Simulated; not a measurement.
# PbF3Sb, PBEsol: a self-consistent calculation at fixed positions

Program: an electronic-structure code (development build), plane waves with its own PAW datasets. The cell is a known structure type with other elements put in, at an estimated volume. It was generated, and needn't be a real material.

## Input

Lengths are in Å, energies in eV and positions fractional. Keys for the starting density, mixing and convergence are left out.

```yaml
crystal:
  lattice:
    - [3.207754, 3.211566, 0.0]
    - [3.207754, -3.211566, 0.0]
    - [0.0, 0.0, -4.502837]
  atoms:
    - { symbol: Pb, position: [0.0, 0.0, 0.0] }
    - { symbol: F, position: [0.482, 0.038, 0.5] }
    - { symbol: F, position: [0.962, 0.518, 0.5] }
    - { symbol: F, position: [0.48, 0.52, 0.0] }
    - { symbol: Sb, position: [0.469, 0.531, 0.5] }
kpoints:
  mp_grid: { grid: [4, 4, 4], shift: [0.0, 0.0, 0.5] }
magnetization:
  spin_polarized: false
scf:
  occupations: { method: fermi_dirac }
  lower_state_search: "off"
hamiltonian:
  pseudopotentials: { kind: paw }
  xc: pbesol
basis:
  ecutwfc: 420
```

## Result

- Free energy: -20562.6350 eV per cell, -4112.5270 eV per atom (its zero depends on the PAW datasets)
- Energy extrapolated to zero smearing: -20562.5816 eV per cell
- Valence electrons: 50
- k-points at the start of the run: 14
- Spin: not polarised

Electrons near each atom are the smooth valence density's integral over a sphere (radii in Å: Pb 1.40, F 0.96, Sb 1.40). The spheres may overlap, only waves up to 11 Å⁻¹ are summed, and the values aren't ionic charges.

| Atom | Electrons |
|---|---|
| Pb 1 | 11.79 |
| F 2 | 6.66 |
| F 3 | 6.66 |
| F 4 | 6.66 |
| Sb 5 | 12.87 |

Long-wave Fourier components of the smooth valence density, as its integral over the cell times exp(-iG·r), in electrons:

| h k l | d, Å | Re | Im |
|---|---|---|---|
| 0 1 0 | 4.539 | -7.29 | 2.21 |
| 1 0 0 | 4.539 | -7.29 | -2.21 |
| 0 0 1 | 4.503 | -7.45 | 0.00 |
| 1 -1 0 | 3.212 | 11.3 | 1.03 |
| 1 1 0 | 3.208 | 11.6 | 0.00 |
| 0 1 1 | 3.197 | 11.4 | -0.39 |
| 0 1 -1 | 3.197 | 11.4 | -0.39 |
| 1 0 1 | 3.197 | 11.4 | 0.39 |
| 1 0 -1 | 3.197 | 11.4 | 0.39 |
| 1 -1 1 | 2.615 | 13.4 | 1.72 |
| 1 -1 -1 | 2.615 | 13.4 | 1.72 |
| 1 1 1 | 2.613 | 13.5 | 0.00 |
| 1 1 -1 | 2.613 | 13.5 | 0.00 |
| 0 2 0 | 2.270 | 24.3 | -6.81 |

This state isn't known to be the ground state.
